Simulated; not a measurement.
# AuPd2LuB, r2SCAN: a self-consistent calculation at fixed positions

Program: an electronic-structure code (development build), plane waves with its own PAW datasets. The cell is a crystal's, with a point defect. It was generated, and needn't be a real material.

## Input

Lengths are in Å, energies in eV and positions fractional. Keys for the starting density, mixing and convergence are left out.

```yaml
crystal:
  lattice:
    - [4.195486, -0.022078, -0.015216]
    - [-0.022078, 4.286698, -0.010679]
    - [-0.015216, -0.010679, 4.215493]
  atoms:
    - { symbol: Au, position: [0.042724, 0.487337, 0.50508] }
    - { symbol: Pd, position: [0.458408, 0.028928, 0.44921] }
    - { symbol: Pd, position: [0.495382, 0.509313, 0.991009] }
    - { symbol: Lu, position: [0.014056, 0.945229, 0.032042] }
    - { symbol: B, position: [0.52305, 0.479704, 0.489921] }
kpoints:
  mp_grid: { grid: [4, 4, 4], shift: [0.5, 0.0, 0.0] }
magnetization:
  spin_polarized: false
scf:
  occupations: { method: fermi_dirac }
  lower_state_search: "off"
hamiltonian:
  pseudopotentials: { kind: paw }
  xc: r2scan
basis:
  ecutwfc: 500
```

## Result

- Free energy: -42036.8154 eV per cell, -8407.3631 eV per atom (its zero depends on the PAW datasets)
- Energy extrapolated to zero smearing: -42036.7728 eV per cell
- Valence electrons: 83
- k-points at the start of the run: 32
- Spin: not polarised

Electrons near each atom are the smooth valence density's integral over a sphere (radii in Å: Au 1.40, Pd 1.40, Lu 1.40, B 1.15). The spheres may overlap, only waves up to 11 Å⁻¹ are summed, and the values aren't ionic charges.

| Atom | Electrons |
|---|---|
| Au 1 | 18.32 |
| Pd 2 | 17.71 |
| Pd 3 | 17.65 |
| Lu 4 | 22.95 |
| B 5 | 3.42 |

Long-wave Fourier components of the smooth valence density, as its integral over the cell times exp(-iG·r), in electrons:

| h k l | d, Å | Re | Im |
|---|---|---|---|
| 0 1 0 | 4.287 | 2.07 | 3.66 |
| 0 0 1 | 4.215 | 3.74 | -7.40 |
| 1 0 0 | 4.195 | 4.07 | -9.50 |
| 1 -1 0 | 3.014 | 6.94 | -7.68 |
| 0 1 -1 | 3.013 | 5.83 | 17.4 |
| 0 1 1 | 2.998 | 6.74 | 1.68 |
| 1 0 -1 | 2.984 | 6.93 | 4.01 |
| 1 1 0 | 2.983 | 6.44 | 5.21 |
| 1 0 1 | 2.963 | 4.65 | 3.78 |
| 1 -1 -1 | 2.454 | 41.9 | -4.53 |
| 1 -1 1 | 2.450 | 36.4 | -4.10 |
| 1 1 -1 | 2.445 | 40.7 | 2.07 |
| 1 1 1 | 2.425 | 41.3 | 2.66 |
| 0 2 0 | 2.143 | 34.4 | 6.06 |

This state isn't known to be the ground state.
